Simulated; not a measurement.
# Yb3AsB, LDA +U: a self-consistent calculation at fixed positions

Program: an electronic-structure code (development build), plane waves with its own PAW datasets. The cell is a known structure type with other elements put in, at an estimated volume. It was generated, and needn't be a real material.

## Input

Lengths are in Å, energies in eV and positions fractional. Keys for the starting density, mixing and convergence are left out.

```yaml
crystal:
  lattice:
    - [4.67317712, 0.0, 0.0]
    - [0.0, 4.67317712, 0.0]
    - [0.0, 0.0, 4.67317712]
  atoms:
    - { symbol: Yb, position: [0.0, 0.5, 0.5] }
    - { symbol: Yb, position: [0.5, 0.0, 0.5] }
    - { symbol: Yb, position: [0.5, 0.5, 0.0] }
    - { symbol: As, position: [0.0, 0.0, 0.0] }
    - { symbol: B, position: [0.5, 0.5, 0.5] }
kpoints:
  mp_grid: { grid: [4, 4, 4], shift: [0.0, 0.0, 0.0] }
magnetization:
  spin_polarized: false
scf:
  occupations: { method: fermi_dirac }
hamiltonian:
  pseudopotentials: { kind: paw }
  xc: lda
  hubbard:
    projectors: all-electron-ortho-atomic
    sites: [{ species: Yb, l: f, u_eff: 3.01 }]
basis:
  ecutwfc: 420
```

## Result

- Free energy: -45605.8490 eV per cell, -9121.1698 eV per atom (its zero depends on the PAW datasets)
- Energy extrapolated to zero smearing: -45605.7817 eV per cell
- Valence electrons: 90
- k-points at the start of the run: 10
- Spin: not polarised

Electrons near each atom are the smooth valence density's integral over a sphere (radii in Å: Yb 1.40, As 1.40, B 1.15). The spheres may overlap, only waves up to 11 Å⁻¹ are summed, and the values aren't ionic charges.

| Atom | Electrons |
|---|---|
| Yb 1 | 22.33 |
| Yb 2 | 22.33 |
| Yb 3 | 22.33 |
| As 4 | 13.97 |
| B 5 | 3.06 |

Eigenvalues of the Hubbard occupation matrices (for one spin):

- Yb 1 4f: 0.97 0.97 0.97 0.99 0.99 0.99 0.99
- Yb 2 4f: 0.97 0.97 0.97 0.99 0.99 0.99 0.99
- Yb 3 4f: 0.97 0.97 0.97 0.99 0.99 0.99 0.99

Long-wave Fourier components of the smooth valence density, as its integral over the cell times exp(-iG·r), in electrons:

| h k l | d, Å | Re | Im |
|---|---|---|---|
| 0 0 1 | 4.673 | -9.92 | 0.00 |
| 0 1 0 | 4.673 | -9.92 | 0.00 |
| 1 0 0 | 4.673 | -9.92 | 0.00 |
| 0 1 1 | 3.304 | -4.83 | 0.00 |
| 0 1 -1 | 3.304 | -4.83 | 0.00 |
| 1 0 1 | 3.304 | -4.83 | 0.00 |
| 1 0 -1 | 3.304 | -4.83 | 0.00 |
| 1 1 0 | 3.304 | -4.83 | 0.00 |
| 1 -1 0 | 3.304 | -4.83 | 0.00 |
| 1 1 1 | 2.698 | 54.4 | 0.00 |
| 1 1 -1 | 2.698 | 54.4 | 0.00 |
| 1 -1 1 | 2.698 | 54.4 | 0.00 |
| 1 -1 -1 | 2.698 | 54.4 | 0.00 |
| 0 0 2 | 2.337 | 50.5 | 0.00 |

This state isn't known to be the ground state.
